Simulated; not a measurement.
# Te2Pr3, a composed functional: a self-consistent calculation at fixed positions

Program: an electronic-structure code (development build), plane waves with its own PAW datasets. The system is an isolated atom, molecule or cluster in a periodic box.

## Input

Lengths are in Å, energies in eV and positions fractional. Keys for the starting density, mixing and convergence are left out.

```yaml
crystal:
  lattice:
    - [14.600524, 0.0, 0.0]
    - [0.0, 14.600524, 0.0]
    - [0.0, 0.0, 14.600524]
  atoms:
    - { symbol: Te, position: [0.5, 0.5, 0.5] }
    - { symbol: Pr, position: [0.404391136, 0.638805312, 0.630693294] }
    - { symbol: Pr, position: [0.404391136, 0.361194688, 0.630693294] }
    - { symbol: Te, position: [0.241499853, 0.5, 0.637873052] }
    - { symbol: Pr, position: [0.662891283, 0.638805312, 0.507179758] }
kpoints:
  mp_grid: { grid: [1, 1, 1], shift: [0.0, 0.0, 0.0] }
magnetization:
  spin_polarized: false
scf:
  occupations: { method: fermi_dirac }
  lower_state_search: "off"
hamiltonian:
  pseudopotentials: { kind: paw }
  xc: { exchange: { slater: 0.77, pbe: 0.23 }, correlation: lyp }
basis:
  ecutwfc: 420
```

## Result

- Free energy: -33825.5583 eV per cell, -6765.1117 eV per atom (its zero depends on the PAW datasets)
- Energy extrapolated to zero smearing: -33824.4731 eV per cell
- Valence electrons: 71
- k-points at the start of the run: 1
- Spin: not polarised

Electrons near each atom are the smooth valence density's integral over a sphere (radii in Å: Te 1.40, Pr 1.40). The spheres may overlap, only waves up to 11 Å⁻¹ are summed, and the values aren't ionic charges.

| Atom | Electrons |
|---|---|
| Te 1 | 14.16 |
| Pr 2 | 10.38 |
| Pr 3 | 10.39 |
| Te 4 | 14.09 |
| Pr 5 | 10.34 |

Long-wave Fourier components of the smooth valence density, as its integral over the cell times exp(-iG·r), in electrons:

| h k l | d, Å | Re | Im |
|---|---|---|---|
| 0 0 1 | 14.601 | -55.0 | 30.5 |
| 0 1 0 | 14.601 | -55.5 | 9.43 |
| 1 0 0 | 14.601 | -41.5 | -19.1 |
| 0 1 1 | 10.324 | 42.8 | -32.2 |
| 0 1 -1 | 10.324 | 43.7 | 14.2 |
| 1 0 1 | 10.324 | 55.0 | -4.72 |
| 1 0 -1 | 10.324 | 13.3 | 22.7 |
| 1 1 0 | 10.324 | 23.3 | 12.8 |
| 1 -1 0 | 10.324 | 38.7 | 22.4 |
| 1 1 1 | 8.430 | -36.0 | 3.38 |
| 1 1 -1 | 8.430 | -2.19 | -12.5 |
| 1 -1 1 | 8.430 | -51.1 | -5.02 |
| 1 -1 -1 | 8.430 | -16.2 | -22.5 |
| 0 0 2 | 7.300 | 21.5 | -36.9 |

This state isn't known to be the ground state.
